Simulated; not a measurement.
# Cs2Co2Cl6, r2SCAN: a self-consistent calculation at fixed positions

Program: an electronic-structure code (development build), plane waves with its own PAW datasets. The cell matches entry 1539115 of the Crystallography Open Database, at 1.004 times its volume per atom.

## Input

Lengths are in Å, energies in eV and positions fractional. Keys for the starting density, mixing and convergence are left out.

```yaml
crystal:
  lattice:
    - [7.211676, 0.0, 0.0]
    - [-3.605838, 6.245496, 0.0]
    - [0.0, 0.0, 6.039687]
  atoms:
    - { symbol: Cs, position: [0.3333, 0.6667, 0.75] }
    - { symbol: Cs, position: [0.6666, 0.3333, 0.25] }
    - { symbol: Co, position: [0.0, 0.0, 0.0] }
    - { symbol: Co, position: [0.0, 0.0, 0.5] }
    - { symbol: Cl, position: [0.1545, 0.8455, 0.25] }
    - { symbol: Cl, position: [0.309, 0.1545, 0.75] }
    - { symbol: Cl, position: [0.1545, 0.309, 0.25] }
    - { symbol: Cl, position: [0.8455, 0.1545, 0.75] }
    - { symbol: Cl, position: [0.691, 0.8455, 0.25] }
    - { symbol: Cl, position: [0.8455, 0.691, 0.75] }
kpoints:
  mp_grid: { grid: [3, 3, 3], shift: [0.0, 0.0, 0.0] }
magnetization:
  spin_polarized: false
scf:
  occupations: { method: methfessel_paxton, width: 0.107 }
  lower_state_search: "off"
hamiltonian:
  pseudopotentials: { kind: paw }
  xc: r2scan
basis:
  ecutwfc: 500
```

## Result

- Free energy: -28148.8795 eV per cell, -2814.8879 eV per atom (its zero depends on the PAW datasets)
- Energy extrapolated to zero smearing: -28148.8727 eV per cell
- Valence electrons: 94
- k-points at the start of the run: 8
- Spin: not polarised

Electrons near each atom are the smooth valence density's integral over a sphere (radii in Å: Cs 1.40, Co 1.39, Cl 1.28). The spheres may overlap, only waves up to 11 Å⁻¹ are summed, and the values aren't ionic charges.

| Atom | Electrons |
|---|---|
| Cs 1 | 6.68 |
| Cs 2 | 6.68 |
| Co 3 | 16.27 |
| Co 4 | 16.27 |
| Cl 5 | 6.23 |
| Cl 6 | 6.23 |
| Cl 7 | 6.23 |
| Cl 8 | 6.23 |
| Cl 9 | 6.23 |
| Cl 10 | 6.23 |

Long-wave Fourier components of the smooth valence density, as its integral over the cell times exp(-iG·r), in electrons:

| h k l | d, Å | Re | Im |
|---|---|---|---|
| 0 1 0 | 6.245 | 33.7 | 0.00 |
| 1 0 0 | 6.245 | 33.7 | 0.00 |
| 1 -1 0 | 6.245 | 33.7 | 0.00 |
| 0 1 1 | 4.342 | -1.54 | 0.00 |
| 0 1 -1 | 4.342 | 1.54 | 0.00 |
| 1 0 1 | 4.342 | 1.53 | 0.00 |
| 1 0 -1 | 4.342 | -1.53 | 0.00 |
| 1 -1 1 | 4.342 | -1.53 | 0.00 |
| 1 -1 -1 | 4.342 | 1.53 | 0.00 |
| 1 1 0 | 3.606 | 26.8 | 0.00 |
| 1 -2 0 | 3.606 | 26.8 | 0.00 |
| 2 -1 0 | 3.606 | 26.8 | 0.01 |
| 0 2 0 | 3.123 | 11.4 | 0.00 |
| 2 0 0 | 3.123 | 11.4 | 0.00 |

This state isn't known to be the ground state.
